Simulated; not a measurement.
# CdCrF6, r2SCAN: a self-consistent calculation at fixed positions

Program: an electronic-structure code (development build), plane waves with its own PAW datasets. The cell is strained, with displaced atoms. It was generated, and needn't be a real material.

## Input

Lengths are in Å, energies in eV and positions fractional. Keys for the starting density, mixing and convergence are left out.

```yaml
crystal:
  lattice:
    - [2.666746, 4.554716, -0.047106]
    - [-2.533265, 4.477651, -0.009416]
    - [-0.078896, -3.040576, 4.713494]
  atoms:
    - { symbol: Cd, position: [0.497595, 0.493784, 0.488584] }
    - { symbol: Cr, position: [0.006069, 0.993702, 0.004098] }
    - { symbol: F, position: [0.203671, 0.624568, 0.756086] }
    - { symbol: F, position: [0.918816, 0.221565, 0.773667] }
    - { symbol: F, position: [0.640483, 0.925598, 0.775319] }
    - { symbol: F, position: [0.787363, 0.362365, 0.2231] }
    - { symbol: F, position: [0.077531, 0.777807, 0.224012] }
    - { symbol: F, position: [0.36816, 0.084308, 0.227492] }
kpoints:
  mp_grid: { grid: [4, 4, 4], shift: [0.0, 0.0, 0.0] }
magnetization:
  spin_polarized: true
scf:
  occupations: { method: fermi_dirac }
hamiltonian:
  pseudopotentials: { kind: paw }
  xc: r2scan
basis:
  ecutwfc: 500
```

## Result

- Free energy: -16513.1098 eV per cell, -2064.1387 eV per atom (its zero depends on the PAW datasets)
- Energy extrapolated to zero smearing: -16513.1002 eV per cell
- Valence electrons: 76
- k-points at the start of the run: 36
- Spin: collinear
- Total spin moment of the cell: about 2.0 μB

Electrons near each atom are the smooth valence density's integral over a sphere (radii in Å: Cd 1.40, Cr 1.40, F 0.96). The spheres may overlap, only waves up to 11 Å⁻¹ are summed, and the values aren't ionic charges. The spin moments are the program's own, from other spheres that don't overlap.

| Atom | Electrons | Spin moment, μB |
|---|---|---|
| Cd 1 | 18.51 | 0.00 |
| Cr 2 | 14.72 | 1.64 |
| F 3 | 6.71 | 0.00 |
| F 4 | 6.72 | 0.00 |
| F 5 | 6.73 | 0.01 |
| F 6 | 6.72 | 0.00 |
| F 7 | 6.74 | 0.01 |
| F 8 | 6.74 | 0.01 |

Long-wave Fourier components of the smooth valence density, as its integral over the cell times exp(-iG·r), in electrons:

| h k l | d, Å | Re | Im |
|---|---|---|---|
| 0 0 1 | 4.694 | 0.02 | -1.34 |
| 1 0 0 | 4.317 | 0.91 | -0.20 |
| 1 1 -1 | 4.314 | 0.24 | 0.41 |
| 0 1 0 | 4.249 | -0.45 | -0.91 |
| 1 0 -1 | 3.863 | 29.5 | -0.70 |
| 1 1 0 | 3.779 | 28.0 | 2.04 |
| 0 1 -1 | 3.750 | 29.1 | -0.13 |
| 1 1 -2 | 2.793 | 19.5 | -0.87 |
| 0 1 1 | 2.769 | 19.8 | 0.87 |
| 1 0 1 | 2.762 | 19.2 | 1.79 |
| 2 1 -1 | 2.639 | 7.41 | 0.46 |
| 1 -1 0 | 2.599 | 6.14 | -0.85 |
| 1 2 -1 | 2.572 | 6.07 | 0.84 |
| 1 0 -2 | 2.417 | -6.33 | 1.98 |

This state isn't known to be the ground state.
